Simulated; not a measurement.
# Mg2Ge2O6, a composed functional: a self-consistent calculation at fixed positions

Program: an electronic-structure code (development build), plane waves with its own PAW datasets. The cell is disordered. It was generated, and needn't be a real material.

## Input

Lengths are in Å, energies in eV and positions fractional. Keys for the starting density, mixing and convergence are left out.

```yaml
crystal:
  lattice:
    - [5.026208, 0.704932, -0.274179]
    - [-0.492438, 4.581286, 0.315527]
    - [0.436977, -0.052388, 4.13115]
  atoms:
    - { symbol: Mg, position: [0.413571, 0.688147, 0.051917] }
    - { symbol: Mg, position: [0.231023, 0.19747, 0.240741] }
    - { symbol: Ge, position: [0.023279, 0.052954, 0.755019] }
    - { symbol: Ge, position: [0.651112, 0.858024, 0.529767] }
    - { symbol: O, position: [0.531021, 0.294656, 0.582227] }
    - { symbol: O, position: [0.750954, 0.332514, 0.24278] }
    - { symbol: O, position: [0.814096, 0.555931, 0.867615] }
    - { symbol: O, position: [0.705538, 0.018185, 0.059316] }
    - { symbol: O, position: [0.949302, 0.511238, 0.483912] }
    - { symbol: O, position: [0.262246, 0.569536, 0.593812] }
kpoints:
  mp_grid: { grid: [4, 4, 4], shift: [0.0, 0.0, 0.0] }
magnetization:
  spin_polarized: false
scf:
  occupations: { method: fermi_dirac }
  lower_state_search: "off"
hamiltonian:
  pseudopotentials: { kind: paw }
  xc: { exchange: pbe, correlation: pbe }
basis:
  ecutwfc: 420
```

## Result

- Free energy: -15820.9812 eV per cell, -1582.0981 eV per atom (its zero depends on the PAW datasets)
- Energy extrapolated to zero smearing: -15820.9117 eV per cell
- Valence electrons: 84
- k-points at the start of the run: 36
- Spin: not polarised

Electrons near each atom are the smooth valence density's integral over a sphere (radii in Å: Mg 1.40, Ge 1.40, O 0.95). The spheres may overlap, only waves up to 11 Å⁻¹ are summed, and the values aren't ionic charges.

| Atom | Electrons |
|---|---|
| Mg 1 | 9.34 |
| Mg 2 | 9.34 |
| Ge 3 | 13.15 |
| Ge 4 | 13.33 |
| O 5 | 5.57 |
| O 6 | 5.51 |
| O 7 | 5.55 |
| O 8 | 5.69 |
| O 9 | 5.58 |
| O 10 | 5.56 |

Long-wave Fourier components of the smooth valence density, as the integral over the cell of the density times exp(-iG·r), in electrons:

| h k l | d, Å | Re | Im |
|---|---|---|---|
| 1 0 0 | 5.075 | -1.36 | 7.88 |
| 0 1 0 | 4.612 | 4.25 | -0.66 |
| 0 0 1 | 4.146 | -7.86 | 4.50 |
| 1 1 0 | 3.459 | -1.89 | -5.94 |
| 1 -1 0 | 3.369 | 7.43 | 12.8 |
| 1 0 1 | 3.288 | -3.09 | 5.58 |
| 0 1 1 | 3.151 | -4.99 | 4.59 |
| 1 0 -1 | 3.139 | 3.36 | -11.8 |
| 0 1 -1 | 3.020 | 8.53 | -3.31 |
| 1 1 1 | 2.744 | 9.69 | -0.32 |
| 1 -1 1 | 2.615 | -0.36 | 6.63 |
| 1 -1 -1 | 2.615 | 0.43 | -6.38 |
| 1 1 -1 | 2.575 | 14.0 | -15.6 |
| 2 0 0 | 2.538 | -4.57 | -4.45 |

This state isn't known to be the ground state.
